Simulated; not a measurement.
# Pd2Tm2O8, r2SCAN: a self-consistent calculation at fixed positions

Program: an electronic-structure code (development build), plane waves with its own PAW datasets. The cell is a known structure type with other elements put in, at an estimated volume. It was generated, and needn't be a real material.

## Input

Lengths are in Å, energies in eV and positions fractional. Keys for the starting density, mixing and convergence are left out.

```yaml
crystal:
  lattice:
    - [-3.627043, 3.627043, 3.177918]
    - [3.627043, -3.627043, 3.177918]
    - [3.627043, 3.627043, -3.177918]
  atoms:
    - { symbol: Pd, position: [0.625, 0.375, 0.25] }
    - { symbol: Pd, position: [0.375, 0.625, 0.75] }
    - { symbol: Tm, position: [0.875, 0.125, 0.75] }
    - { symbol: Tm, position: [0.125, 0.875, 0.25] }
    - { symbol: O, position: [0.637, 0.208, 0.429] }
    - { symbol: O, position: [0.208, 0.279, 0.571] }
    - { symbol: O, position: [0.279, 0.208, 0.071] }
    - { symbol: O, position: [0.208, 0.637, 0.929] }
    - { symbol: O, position: [0.363, 0.792, 0.571] }
    - { symbol: O, position: [0.792, 0.363, 0.071] }
    - { symbol: O, position: [0.721, 0.792, 0.929] }
    - { symbol: O, position: [0.792, 0.721, 0.429] }
kpoints:
  mp_grid: { grid: [4, 4, 4], shift: [0.0, 0.0, 0.0] }
magnetization:
  spin_polarized: false
scf:
  occupations: { method: fermi_dirac }
  lower_state_search: standard
hamiltonian:
  pseudopotentials: { kind: paw }
  xc: r2scan
basis:
  ecutwfc: 500
```

## Result

- Free energy: -44352.1880 eV per cell, -3696.0157 eV per atom (its zero depends on the PAW datasets)
- Energy extrapolated to zero smearing: -44351.8466 eV per cell
- Valence electrons: 130
- k-points at the start of the run: 36 (the crystal's symmetry wasn't imposed)
- Spin: not polarised

Electrons near each atom are the smooth valence density's integral over a sphere (radii in Å: Pd 1.40, Tm 1.40, O 0.95). The spheres may overlap, only waves up to 11 Å⁻¹ are summed, and the values aren't ionic charges.

| Atom | Electrons |
|---|---|
| Pd 1 | 20.02 |
| Pd 2 | 20.02 |
| Tm 3 | 20.77 |
| Tm 4 | 20.77 |
| O 5 | 5.83 |
| O 6 | 5.83 |
| O 7 | 5.83 |
| O 8 | 5.83 |
| O 9 | 5.83 |
| O 10 | 5.83 |
| O 11 | 5.83 |
| O 12 | 5.83 |

Long-wave Fourier components of the smooth valence density, as its integral over the cell times exp(-iG·r), in electrons:

| h k l | d, Å | Re | Im |
|---|---|---|---|
| 0 1 0 | 4.780 | 3.15 | 0.00 |
| 0 1 -1 | 4.780 | -3.15 | 0.00 |
| 1 0 0 | 4.780 | 3.15 | 0.00 |
| 1 0 -1 | 4.780 | 3.15 | 0.00 |
| 1 -1 1 | 3.627 | -67.3 | 0.00 |
| 1 -1 -1 | 3.627 | 67.3 | 0.00 |
| 0 1 1 | 2.889 | -3.81 | 0.00 |
| 0 1 -2 | 2.889 | 3.81 | 0.00 |
| 1 0 1 | 2.889 | 3.81 | 0.00 |
| 1 0 -2 | 2.889 | 3.81 | 0.00 |
| 1 -2 0 | 2.889 | 3.81 | 0.00 |
| 1 -2 1 | 2.889 | 3.81 | 0.00 |
| 2 -1 0 | 2.889 | 3.81 | 0.00 |
| 2 -1 -1 | 2.889 | -3.81 | 0.00 |

This state isn't known to be the ground state.
